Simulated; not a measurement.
# TbBi, PBE +U: a self-consistent calculation at fixed positions

Program: an electronic-structure code (development build), plane waves with its own PAW datasets. The cell is a known structure type with other elements put in, then strained and with its atoms displaced. It was generated, and needn't be a real material.

## Input

Lengths are in Å, energies in eV and positions fractional. Keys for the starting density, mixing and convergence are left out.

```yaml
crystal:
  lattice:
    - [0.004579, 3.156267, 3.177173]
    - [3.160993, 0.011361, 3.170392]
    - [3.157449, 3.145942, 0.014904]
  atoms:
    - { symbol: Tb, position: [0.98727, 0.979815, 0.03398] }
    - { symbol: Bi, position: [0.521414, 0.481154, 0.532722] }
kpoints:
  mp_grid: { grid: [5, 5, 5], shift: [0.5, 0.0, 0.5] }
magnetization:
  spin_polarized: true
scf:
  occupations: { method: fermi_dirac }
hamiltonian:
  pseudopotentials: { kind: paw }
  xc: pbe
  hubbard:
    projectors: all-electron-ortho-atomic
    sites: [{ species: Tb, l: f, u: 6.55, j: 0.84 }]
basis:
  ecutwfc: 420
```

## Result

- Free energy: -22341.6512 eV per cell, -11170.8256 eV per atom (its zero depends on the PAW datasets)
- Energy extrapolated to zero smearing: -22341.6474 eV per cell
- Valence electrons: 34
- k-points at the start of the run: 63
- Spin: collinear
- Total spin moment of the cell: about 6.0 μB

Electrons near each atom are the smooth valence density's integral over a sphere (radii in Å: Tb 1.40, Bi 1.40). The spheres may overlap, only waves up to 11 Å⁻¹ are summed, and the values aren't ionic charges. The spin moments are the program's own, from other spheres that don't overlap.

| Atom | Electrons | Spin moment, μB |
|---|---|---|
| Tb 1 | 16.66 | 6.03 |
| Bi 2 | 13.10 | -0.06 |

Eigenvalues of the Hubbard occupation matrices (spin up; spin down):

- Tb 1 4f: 1.00 1.00 1.00 1.00 1.00 1.00 1.00; 0.00 0.00 0.00 0.01 0.01 0.01 1.00

Long-wave Fourier components of the smooth valence density, as its integral over the cell times exp(-iG·r), in electrons:

| h k l | d, Å | Re | Im |
|---|---|---|---|
| 1 1 1 | 3.656 | 3.72 | 2.04 |
| 1 0 0 | 3.649 | 3.53 | 2.34 |
| 0 1 0 | 3.639 | 3.45 | 0.52 |
| 0 0 1 | 3.633 | 3.39 | -0.81 |
| 1 1 0 | 3.166 | 20.0 | 2.30 |
| 0 1 1 | 3.157 | 20.1 | -1.76 |
| 1 0 1 | 3.145 | 19.6 | -4.35 |
| 2 1 1 | 2.239 | 13.7 | -1.19 |
| 1 2 1 | 2.239 | 13.9 | 0.51 |
| 1 0 -1 | 2.233 | 13.6 | 2.89 |
| 1 1 2 | 2.228 | 13.2 | -4.06 |
| 1 -1 0 | 2.228 | 13.7 | -1.71 |
| 0 1 -1 | 2.224 | 13.1 | 4.55 |
| 2 2 1 | 1.913 | 3.22 | 2.35 |

This state isn't known to be the ground state. An open f shell has many self-consistent states, and a run often ends in a higher one.
